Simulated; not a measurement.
# Cr2P2O8, r2SCAN: a self-consistent calculation at fixed positions

Program: an electronic-structure code (development build), plane waves with its own PAW datasets. The cell is a known structure type with other elements put in, at an estimated volume. It was generated, and needn't be a real material.

## Input

Lengths are in Å, energies in eV and positions fractional. Keys for the starting density, mixing and convergence are left out.

```yaml
crystal:
  lattice:
    - [0.0, 0.0, 6.54196263]
    - [-4.80735116, 4.80735116, 0.0]
    - [2.40367558, 2.40367558, -3.27098132]
  atoms:
    - { symbol: Cr, position: [0.0, 0.0, 0.0] }
    - { symbol: Cr, position: [0.5, 0.5, 0.0] }
    - { symbol: P, position: [0.0, 0.25, 0.5] }
    - { symbol: P, position: [0.5, 0.75, 0.5] }
    - { symbol: O, position: [0.37895, 0.98905, 0.4979] }
    - { symbol: O, position: [0.87895, 0.48905, 0.4979] }
    - { symbol: O, position: [0.35905, 0.25105, 0.9781] }
    - { symbol: O, position: [0.85905, 0.75105, 0.9781] }
    - { symbol: O, position: [0.38105, 0.51095, 0.5021] }
    - { symbol: O, position: [0.88105, 0.01095, 0.5021] }
    - { symbol: O, position: [0.38095, 0.74895, 0.0219] }
    - { symbol: O, position: [0.88095, 0.24895, 0.0219] }
kpoints:
  mp_grid: { grid: [4, 3, 5], shift: [0.5, 0.5, 0.5] }
magnetization:
  spin_polarized: true
scf:
  occupations: { method: gaussian, width: 0.0289 }
hamiltonian:
  pseudopotentials: { kind: paw }
  xc: r2scan
basis:
  ecutwfc: 500
```

## Result

- Free energy: -12828.3764 eV per cell, -1069.0314 eV per atom (its zero depends on the PAW datasets)
- Energy extrapolated to zero smearing: -12828.3764 eV per cell
- Valence electrons: 86
- k-points at the start of the run: 30
- Spin: collinear
- Total spin moment of the cell: about 6.0 μB

Electrons near each atom are the smooth valence density's integral over a sphere (radii in Å: Cr 1.40, P 1.39, O 0.95). The spheres may overlap, only waves up to 11 Å⁻¹ are summed, and the values aren't ionic charges. The spin moments are the program's own, from other spheres that don't overlap.

| Atom | Electrons | Spin moment, μB |
|---|---|---|
| Cr 1 | 14.05 | 2.29 |
| Cr 2 | 14.05 | 2.29 |
| P 3 | 5.72 | 0.04 |
| P 4 | 5.72 | 0.04 |
| O 5 | 5.64 | -0.02 |
| O 6 | 5.64 | -0.02 |
| O 7 | 5.66 | 0.05 |
| O 8 | 5.66 | 0.05 |
| O 9 | 5.64 | -0.02 |
| O 10 | 5.64 | -0.02 |
| O 11 | 5.66 | 0.05 |
| O 12 | 5.66 | 0.05 |

Long-wave Fourier components of the smooth valence density, as its integral over the cell times exp(-iG·r), in electrons:

| h k l | d, Å | Re | Im |
|---|---|---|---|
| 1 1 0 | 3.874 | 21.1 | -6.61 |
| 1 -1 0 | 3.874 | 21.2 | 6.49 |
| 1 1 -1 | 3.874 | 21.2 | 6.49 |
| 1 -1 -1 | 3.874 | 21.1 | -6.61 |
| 0 0 1 | 3.399 | 16.2 | 0.00 |
| 0 2 0 | 3.399 | 16.0 | 0.00 |
| 2 0 -1 | 3.271 | 13.5 | -0.02 |
| 0 2 1 | 2.404 | -12.1 | 0.00 |
| 0 2 -1 | 2.404 | -12.1 | 0.00 |
| 2 0 -2 | 2.357 | 17.1 | 29.0 |
| 2 2 -1 | 2.357 | 17.1 | -29.1 |
| 2 -2 -1 | 2.357 | 17.1 | -29.1 |
| 2 0 0 | 2.357 | 17.1 | 29.0 |
| 1 1 1 | 2.042 | 11.0 | -0.12 |

This state isn't known to be the ground state.
